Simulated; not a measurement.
# CuCrS2, r2SCAN: a self-consistent calculation at fixed positions

Program: an electronic-structure code (development build), plane waves with its own PAW datasets. The cell matches entry 9012113 of the Crystallography Open Database, at 0.965 times its volume per atom.

## Input

Lengths are in Å, energies in eV and positions fractional. Keys for the starting density, mixing and convergence are left out.

```yaml
crystal:
  lattice:
    - [1.71993445, 0.99300869, 6.15833568]
    - [-1.71993445, 0.99300869, 6.15833568]
    - [0.0, -1.9860075, 6.15833568]
  atoms:
    - { symbol: Cu, position: [0.1481, 0.1481, 0.1481] }
    - { symbol: Cr, position: [0.0, 0.0, 0.0] }
    - { symbol: S, position: [0.2657, 0.2657, 0.2657] }
    - { symbol: S, position: [0.7425, 0.7425, 0.7425] }
kpoints:
  mp_grid: { grid: [6, 6, 6], shift: [0.5, 0.5, 0.5] }
magnetization:
  spin_polarized: false
scf:
  occupations: { method: fermi_dirac }
  lower_state_search: "off"
hamiltonian:
  pseudopotentials: { kind: paw }
  xc: r2scan
basis:
  ecutwfc: 500
```

## Result

- Free energy: -11826.8926 eV per cell, -2956.7231 eV per atom (its zero depends on the PAW datasets)
- Energy extrapolated to zero smearing: -11826.8052 eV per cell
- Valence electrons: 45
- k-points at the start of the run: 28
- Spin: not polarised

Electrons near each atom are the smooth valence density's integral over a sphere (radii in Å: Cu 1.40, Cr 1.40, S 1.32). The spheres may overlap, only waves up to 11 Å⁻¹ are summed, and the values aren't ionic charges.

| Atom | Electrons |
|---|---|
| Cu 1 | 18.69 |
| Cr 2 | 13.56 |
| S 3 | 5.58 |
| S 4 | 5.58 |

Long-wave Fourier components of the smooth valence density, as its integral over the cell times exp(-iG·r), in electrons:

| h k l | d, Å | Re | Im |
|---|---|---|---|
| 1 1 1 | 6.158 | -1.96 | -6.17 |
| 2 2 2 | 3.079 | 15.8 | 10.3 |
| 0 0 1 | 2.941 | 17.5 | -11.6 |
| 0 1 0 | 2.941 | 17.5 | -11.6 |
| 1 0 0 | 2.941 | 17.5 | -11.6 |
| 1 1 0 | 2.835 | 0.27 | -13.3 |
| 0 1 1 | 2.835 | 0.27 | -13.3 |
| 1 0 1 | 2.835 | 0.27 | -13.3 |
| 1 1 2 | 2.503 | 0.42 | 6.94 |
| 1 2 1 | 2.503 | 0.42 | 6.94 |
| 2 1 1 | 2.503 | 0.42 | 6.94 |
| 2 2 1 | 2.319 | 5.86 | 12.8 |
| 1 2 2 | 2.319 | 5.86 | 12.8 |
| 2 1 2 | 2.319 | 5.86 | 12.8 |

This state isn't known to be the ground state.
